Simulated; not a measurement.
# Ce3GaBr3, r2SCAN: a self-consistent calculation at fixed positions

Program: an electronic-structure code (development build), plane waves with its own PAW datasets. The cell is strained, with displaced atoms. It was generated, and needn't be a real material.

## Input

Lengths are in Å, energies in eV and positions fractional. Keys for the starting density, mixing and convergence are left out.

```yaml
crystal:
  lattice:
    - [5.967366, -0.021454, 0.030308]
    - [-0.021454, 6.01461, -0.000599]
    - [0.030308, -0.000599, 6.042898]
  atoms:
    - { symbol: Ce, position: [0.511744, 0.530339, 0.945887] }
    - { symbol: Ce, position: [0.983722, 0.535098, 0.484969] }
    - { symbol: Ce, position: [0.501907, 0.990612, 0.486647] }
    - { symbol: Ga, position: [0.538572, 0.44303, 0.497854] }
    - { symbol: Br, position: [0.46319, 0.971141, 0.0545] }
    - { symbol: Br, position: [0.036044, 0.486776, 0.967093] }
    - { symbol: Br, position: [0.994614, 0.966588, 0.538593] }
kpoints:
  mp_grid: { grid: [3, 3, 3], shift: [0.0, 0.5, 0.5] }
magnetization:
  spin_polarized: true
scf:
  occupations: { method: methfessel_paxton, width: 0.024 }
hamiltonian:
  pseudopotentials: { kind: paw }
  xc: r2scan
basis:
  ecutwfc: 500
```

## Result

- Free energy: -31946.3464 eV per cell, -4563.7638 eV per atom (its zero depends on the PAW datasets)
- Energy extrapolated to zero smearing: -31946.3464 eV per cell
- Valence electrons: 70
- k-points at the start of the run: 14
- Spin: collinear
- Total spin moment of the cell: about 4.0 μB

Electrons near each atom are the smooth valence density's integral over a sphere (radii in Å: Ce 1.40, Ga 1.40, Br 1.40). The spheres may overlap, only waves up to 11 Å⁻¹ are summed, and the values aren't ionic charges. The spin moments are the program's own, from other spheres that don't overlap.

| Atom | Electrons | Spin moment, μB |
|---|---|---|
| Ce 1 | 9.39 | 1.10 |
| Ce 2 | 9.44 | 1.04 |
| Ce 3 | 9.44 | 1.11 |
| Ga 4 | 12.33 | -0.01 |
| Br 5 | 6.27 | 0.00 |
| Br 6 | 6.21 | 0.00 |
| Br 7 | 6.26 | -0.01 |

Long-wave Fourier components of the smooth valence density, as its integral over the cell times exp(-iG·r), in electrons:

| h k l | d, Å | Re | Im |
|---|---|---|---|
| 0 0 1 | 6.043 | -16.3 | 1.90 |
| 0 1 0 | 6.014 | -14.6 | 1.85 |
| 1 0 0 | 5.967 | -15.1 | 2.24 |
| 1 0 1 | 4.267 | -0.48 | -3.89 |
| 0 1 -1 | 4.263 | -0.82 | 6.13 |
| 0 1 1 | 4.263 | -1.25 | -1.05 |
| 1 -1 0 | 4.251 | -2.12 | -6.69 |
| 1 0 -1 | 4.224 | 0.04 | -6.30 |
| 1 1 0 | 4.221 | -0.64 | -0.23 |
| 1 -1 1 | 3.489 | -2.54 | 13.5 |
| 1 1 1 | 3.472 | -3.57 | -0.72 |
| 1 -1 -1 | 3.465 | -1.42 | 5.06 |
| 1 1 -1 | 3.449 | -3.06 | -8.60 |
| 0 0 2 | 3.021 | 29.5 | 2.60 |

This state isn't known to be the ground state. An open f shell has many self-consistent states, and a run often ends in a higher one.
